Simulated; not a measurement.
# Zr2Ir4, PBE: a self-consistent calculation at fixed positions

Program: an electronic-structure code (development build), plane waves with its own PAW datasets. The cell is strained, with displaced atoms. It was generated, and needn't be a real material.

## Input

Lengths are in Å, energies in eV and positions fractional. Keys for the starting density, mixing and convergence are left out.

```yaml
crystal:
  lattice:
    - [-0.024544, 3.592742, 3.622747]
    - [3.632511, 0.136169, 3.462033]
    - [3.733086, 3.532604, 0.035594]
  atoms:
    - { symbol: Zr, position: [0.970462, 0.003183, 0.971914] }
    - { symbol: Zr, position: [0.249218, 0.237381, 0.244713] }
    - { symbol: Ir, position: [0.634956, 0.633177, 0.598482] }
    - { symbol: Ir, position: [0.143659, 0.605048, 0.622085] }
    - { symbol: Ir, position: [0.641461, 0.643662, 0.094565] }
    - { symbol: Ir, position: [0.597168, 0.143, 0.628906] }
kpoints:
  mp_grid: { grid: [4, 5, 5], shift: [0.5, 0.5, 0.5] }
magnetization:
  spin_polarized: false
scf:
  occupations: { method: fermi_dirac }
  lower_state_search: "off"
hamiltonian:
  pseudopotentials: { kind: paw }
  xc: pbe
basis:
  ecutwfc: 420
```

## Result

- Free energy: -56110.6913 eV per cell, -9351.7819 eV per atom (its zero depends on the PAW datasets)
- Energy extrapolated to zero smearing: -56110.6016 eV per cell
- Valence electrons: 92
- k-points at the start of the run: 50
- Spin: not polarised

Electrons near each atom are the smooth valence density's integral over a sphere (radii in Å: Zr 1.40, Ir 1.40). The spheres may overlap, only waves up to 11 Å⁻¹ are summed, and the values aren't ionic charges.

| Atom | Electrons |
|---|---|
| Zr 1 | 10.30 |
| Zr 2 | 10.25 |
| Ir 3 | 16.61 |
| Ir 4 | 16.64 |
| Ir 5 | 16.68 |
| Ir 6 | 16.85 |

Long-wave Fourier components of the smooth valence density, as its integral over the cell times exp(-iG·r), in electrons:

| h k l | d, Å | Re | Im |
|---|---|---|---|
| 1 0 0 | 4.216 | -11.0 | 10.2 |
| 1 1 1 | 4.180 | -11.5 | -7.05 |
| 0 0 1 | 4.113 | -9.48 | 11.6 |
| 0 1 0 | 3.965 | -9.60 | 8.90 |
| 0 1 1 | 3.693 | 3.78 | 0.36 |
| 1 1 0 | 3.519 | -4.68 | 0.90 |
| 1 0 1 | 3.490 | 2.58 | 2.33 |
| 1 0 -1 | 2.594 | 9.76 | 3.31 |
| 1 1 2 | 2.566 | 9.13 | 0.42 |
| 2 1 1 | 2.551 | 8.53 | 4.51 |
| 1 -1 0 | 2.508 | 9.67 | 0.28 |
| 1 2 1 | 2.503 | 8.67 | 3.04 |
| 0 1 -1 | 2.411 | 8.69 | 1.56 |
| 0 1 2 | 2.229 | 8.22 | 18.6 |

This state isn't known to be the ground state.
